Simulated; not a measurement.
# Fe4Si4, PBEsol: a self-consistent calculation at fixed positions

Program: an electronic-structure code (development build), plane waves with its own PAW datasets. The cell is a known structure type with other elements put in, then strained and with its atoms displaced. It was generated, and needn't be a real material.

## Input

Lengths are in Å, energies in eV and positions fractional. Keys for the starting density, mixing and convergence are left out.

```yaml
crystal:
  lattice:
    - [5.745319, 0.021495, -0.067751]
    - [0.019904, 5.260299, 0.035779]
    - [-0.039968, 0.022793, 3.402289]
  atoms:
    - { symbol: Fe, position: [0.22447, 0.002408, 0.272425] }
    - { symbol: Fe, position: [0.826344, 0.991811, 0.748188] }
    - { symbol: Fe, position: [0.689596, 0.477491, 0.693516] }
    - { symbol: Fe, position: [0.322045, 0.519545, 0.25017] }
    - { symbol: Si, position: [0.564654, 0.218591, 0.243598] }
    - { symbol: Si, position: [0.433487, 0.779046, 0.71067] }
    - { symbol: Si, position: [0.078068, 0.304103, 0.743787] }
    - { symbol: Si, position: [0.920597, 0.666798, 0.218866] }
kpoints:
  mp_grid: { grid: [3, 4, 5], shift: [0.5, 0.5, 0.0] }
magnetization:
  spin_polarized: false
scf:
  occupations: { method: fermi_dirac }
  lower_state_search: "off"
hamiltonian:
  pseudopotentials: { kind: paw }
  xc: pbesol
basis:
  ecutwfc: 420
```

## Result

- Free energy: -20282.5784 eV per cell, -2535.3223 eV per atom (its zero depends on the PAW datasets)
- Energy extrapolated to zero smearing: -20282.3916 eV per cell
- Valence electrons: 80
- k-points at the start of the run: 30
- Spin: not polarised

Electrons near each atom are the smooth valence density's integral over a sphere (radii in Å: Fe 1.40, Si 1.40). The spheres may overlap, only waves up to 11 Å⁻¹ are summed, and the values aren't ionic charges.

| Atom | Electrons |
|---|---|
| Fe 1 | 16.13 |
| Fe 2 | 15.97 |
| Fe 3 | 16.48 |
| Fe 4 | 16.46 |
| Si 5 | 3.98 |
| Si 6 | 3.98 |
| Si 7 | 3.69 |
| Si 8 | 3.60 |

Long-wave Fourier components of the smooth valence density, as its integral over the cell times exp(-iG·r), in electrons:

| h k l | d, Å | Re | Im |
|---|---|---|---|
| 1 0 0 | 5.744 | -2.95 | -1.04 |
| 0 1 0 | 5.260 | -1.01 | 0.05 |
| 1 1 0 | 3.894 | 18.7 | -1.72 |
| 1 -1 0 | 3.864 | 14.2 | -1.95 |
| 0 0 1 | 3.401 | -6.31 | -0.68 |
| 1 0 -1 | 2.958 | 41.2 | -6.53 |
| 1 0 1 | 2.897 | -37.7 | 2.59 |
| 0 1 1 | 2.874 | 4.04 | 1.44 |
| 2 0 0 | 2.872 | -29.7 | 6.84 |
| 0 1 -1 | 2.839 | 0.13 | -0.44 |
| 0 2 0 | 2.630 | 39.2 | 0.92 |
| 1 -1 -1 | 2.587 | 0.94 | 2.07 |
| 1 1 -1 | 2.569 | -1.69 | 2.65 |
| 1 1 1 | 2.554 | -2.78 | 6.87 |

This state isn't known to be the ground state.
